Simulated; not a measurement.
# AsY3O, a composed functional: a self-consistent calculation at fixed positions

Program: an electronic-structure code (development build), plane waves with its own PAW datasets. The cell is a known structure type with other elements put in, at an estimated volume. It was generated, and needn't be a real material.

## Input

Lengths are in Å, energies in eV and positions fractional. Keys for the starting density, mixing and convergence are left out.

```yaml
crystal:
  lattice:
    - [4.735902, 0.0, 0.0]
    - [0.0, 4.735902, 0.0]
    - [0.0, 0.0, 4.735902]
  atoms:
    - { symbol: As, position: [0.5, 0.5, 0.5] }
    - { symbol: "Y", position: [0.5, 0.0, 0.0] }
    - { symbol: "Y", position: [0.0, 0.5, 0.0] }
    - { symbol: "Y", position: [0.0, 0.0, 0.5] }
    - { symbol: O, position: [0.0, 0.0, 0.0] }
kpoints:
  mp_grid: { grid: [2, 2, 2], shift: [0, 0, 0] }
magnetization:
  spin_polarized: false
scf:
  occupations: { method: fermi_dirac }
hamiltonian:
  pseudopotentials: { kind: paw }
  xc: { preset: r2scan0, exx: 0.384 }
basis:
  ecutwfc: 500
```

## Result

The hybrid ran on the mesh above. Its free energy and density were then corrected to a 4×4×4 mesh, by adding the change that an r2SCAN run showed between the two meshes.

- Free energy: -17013.1719 eV per cell, -3402.6344 eV per atom (its zero depends on the PAW datasets)
- Valence electrons: 54
- k-points at the start of the run: 4
- Spin: not polarised

Electrons near each atom are the smooth valence density's integral over a sphere (radii in Å: As 1.40, Y 1.40, O 0.95). The spheres may overlap, only waves up to 11 Å⁻¹ are summed, and the values aren't ionic charges.

| Atom | Electrons |
|---|---|
| As 1 | 13.91 |
| Y 2 | 8.95 |
| Y 3 | 8.95 |
| Y 4 | 8.95 |
| O 5 | 5.80 |

Long-wave Fourier components of the smooth valence density, as its integral over the cell times exp(-iG·r), in electrons:

| h k l | d, Å | Re | Im |
|---|---|---|---|
| 0 0 1 | 4.736 | 0.47 | 0.00 |
| 0 1 0 | 4.736 | 0.47 | 0.00 |
| 1 0 0 | 4.736 | 0.47 | 0.00 |
| 0 1 1 | 3.349 | 9.67 | 0.00 |
| 0 1 -1 | 3.349 | 9.67 | 0.00 |
| 1 0 1 | 3.349 | 9.67 | 0.00 |
| 1 0 -1 | 3.349 | 9.67 | 0.00 |
| 1 1 0 | 3.349 | 9.67 | 0.00 |
| 1 -1 0 | 3.349 | 9.67 | 0.00 |
| 1 1 1 | 2.734 | -19.0 | 0.00 |
| 1 1 -1 | 2.734 | -19.0 | 0.00 |
| 1 -1 1 | 2.734 | -19.0 | 0.00 |
| 1 -1 -1 | 2.734 | -19.0 | 0.00 |
| 0 0 2 | 2.368 | 23.6 | 0.00 |

This state isn't known to be the ground state.
